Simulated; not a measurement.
# Tl6Y3, a composed functional: a self-consistent calculation at fixed positions

Program: an electronic-structure code (development build), plane waves with its own PAW datasets. The cell is a known structure type with other elements put in, then strained and with its atoms displaced. It was generated, and needn't be a real material.

## Input

Lengths are in Å, energies in eV and positions fractional. Keys for the starting density, mixing and convergence are left out.

```yaml
crystal:
  lattice:
    - [4.02407, 7.008372, -0.080184]
    - [-3.910073, 6.942556, -0.038315]
    - [-0.02027, -0.033122, 3.878041]
  atoms:
    - { symbol: Tl, position: [0.993628, 0.010665, 0.514115] }
    - { symbol: Tl, position: [0.226412, 0.774082, 0.015618] }
    - { symbol: Tl, position: [0.751678, 0.98297, 0.00449] }
    - { symbol: Tl, position: [0.997987, 0.244329, 0.958588] }
    - { symbol: Tl, position: [0.352612, 0.31832, 0.003287] }
    - { symbol: Tl, position: [0.644416, 0.684234, 0.964619] }
    - { symbol: "Y", position: [0.600674, 0.425828, 0.518614] }
    - { symbol: "Y", position: [0.419284, 0.010915, 0.484853] }
    - { symbol: "Y", position: [0.990072, 0.599836, 0.486867] }
kpoints:
  mp_grid: { grid: [2, 2, 3], shift: [0, 0, 0] }
magnetization:
  spin_polarized: false
scf:
  occupations: { method: gaussian, width: 0.1539 }
hamiltonian:
  pseudopotentials: { kind: paw }
  xc:
    exchange: pbe
    correlation: pbe
    exx: [{ coeff: 0.249, omega: 0.858 }, { coeff: 0.103 }]
basis:
  ecutwfc: 420
```

## Result

The hybrid ran on the mesh above. Its free energy and density were then corrected to a 3×3×5 mesh, by adding the change that a PBE run showed between the two meshes.

- Free energy: -80228.4315 eV per cell, -8914.2702 eV per atom (its zero depends on the PAW datasets)
- Valence electrons: 111
- k-points at the start of the run: 8
- Spin: not polarised

Electrons near each atom are the smooth valence density's integral over a sphere (radii in Å: Tl 1.40, Y 1.40). The spheres may overlap, only waves up to 11 Å⁻¹ are summed, and the values aren't ionic charges.

| Atom | Electrons |
|---|---|
| Tl 1 | 11.75 |
| Tl 2 | 11.52 |
| Tl 3 | 11.52 |
| Tl 4 | 11.55 |
| Tl 5 | 11.53 |
| Tl 6 | 11.61 |
| Y 7 | 8.87 |
| Y 8 | 8.93 |
| Y 9 | 8.82 |

Long-wave Fourier components of the smooth valence density, as its integral over the cell times exp(-iG·r), in electrons:

| h k l | d, Å | Re | Im |
|---|---|---|---|
| 1 1 0 | 6.974 | 4.24 | -0.93 |
| 1 0 0 | 6.945 | 4.29 | 2.16 |
| 0 1 0 | 6.848 | 8.87 | 1.04 |
| 2 1 0 | 4.040 | 12.9 | -4.29 |
| 1 2 0 | 3.983 | 6.88 | 4.93 |
| 1 -1 0 | 3.966 | 11.0 | 2.10 |
| 0 0 1 | 3.877 | 14.5 | 3.26 |
| 2 2 0 | 3.487 | 3.62 | -5.62 |
| 2 0 0 | 3.472 | 7.19 | -1.26 |
| 0 2 0 | 3.424 | 0.90 | 0.88 |
| 1 1 -1 | 3.413 | -7.28 | -0.02 |
| 1 0 -1 | 3.411 | -1.61 | -2.44 |
| 0 1 1 | 3.375 | 0.93 | -0.06 |
| 0 1 -1 | 3.373 | -2.38 | 1.93 |

This state isn't known to be the ground state.
